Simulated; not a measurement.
# Na2Pb6, a composed functional: a self-consistent calculation at fixed positions

Program: an electronic-structure code (development build), plane waves with its own PAW datasets. The cell is strained, with displaced atoms. It was generated, and needn't be a real material.

## Input

Lengths are in Å, energies in eV and positions fractional. Keys for the starting density, mixing and convergence are left out.

```yaml
crystal:
  lattice:
    - [4.818869, 0.062542, -4.704876]
    - [0.044675, 4.855009, -0.017867]
    - [4.86381, 0.026807, 4.749817]
  atoms:
    - { symbol: Na, position: [0.000804, 0.007946, 0.980448] }
    - { symbol: Na, position: [0.538911, 0.044072, 0.493955] }
    - { symbol: Pb, position: [0.278469, 0.488341, 0.754122] }
    - { symbol: Pb, position: [0.718282, 0.489811, 0.2317] }
    - { symbol: Pb, position: [0.030993, 0.025821, 0.474491] }
    - { symbol: Pb, position: [0.507422, 0.032009, 0.984348] }
    - { symbol: Pb, position: [0.236501, 0.573384, 0.260977] }
    - { symbol: Pb, position: [0.757966, 0.479724, 0.735648] }
kpoints:
  mp_grid: { grid: [3, 4, 3], shift: [0.0, 0.0, 0.0] }
magnetization:
  spin_polarized: false
scf:
  occupations: { method: fermi_dirac }
  lower_state_search: "off"
hamiltonian:
  pseudopotentials: { kind: paw }
  xc: { exchange: r2scan, correlation: pbesol }
basis:
  ecutwfc: 500
```

## Result

- Free energy: -74594.2765 eV per cell, -9324.2846 eV per atom (its zero depends on the PAW datasets)
- Energy extrapolated to zero smearing: -74594.2078 eV per cell
- Valence electrons: 102
- k-points at the start of the run: 19
- Spin: not polarised

Electrons near each atom are the smooth valence density's integral over a sphere (radii in Å: Na 1.40, Pb 1.40). The spheres may overlap, only waves up to 11 Å⁻¹ are summed, and the values aren't ionic charges.

| Atom | Electrons |
|---|---|
| Na 1 | 8.26 |
| Na 2 | 8.30 |
| Pb 3 | 12.03 |
| Pb 4 | 12.03 |
| Pb 5 | 12.04 |
| Pb 6 | 12.05 |
| Pb 7 | 12.04 |
| Pb 8 | 12.03 |

Long-wave Fourier components of the smooth valence density, as the integral over the cell of the density times exp(-iG·r), in electrons:

| h k l | d, Å | Re | Im |
|---|---|---|---|
| 0 0 1 | 6.796 | -0.19 | 0.01 |
| 1 0 0 | 6.732 | -2.88 | 0.17 |
| 0 1 0 | 4.854 | -5.40 | -4.45 |
| 1 0 1 | 4.841 | -6.90 | -0.33 |
| 1 0 -1 | 4.727 | -5.48 | 2.94 |
| 1 1 0 | 3.972 | 8.35 | 1.90 |
| 0 1 1 | 3.964 | 5.75 | 0.12 |
| 0 1 -1 | 3.936 | -5.04 | 1.90 |
| 1 -1 0 | 3.904 | -2.83 | -3.09 |
| 1 1 1 | 3.460 | -4.03 | -4.13 |
| 1 1 -1 | 3.400 | -2.33 | 5.35 |
| 0 0 2 | 3.398 | -3.41 | 4.67 |
| 1 -1 1 | 3.396 | -3.20 | 1.82 |
| 1 -1 -1 | 3.374 | -1.20 | -3.75 |

This state isn't known to be the ground state.
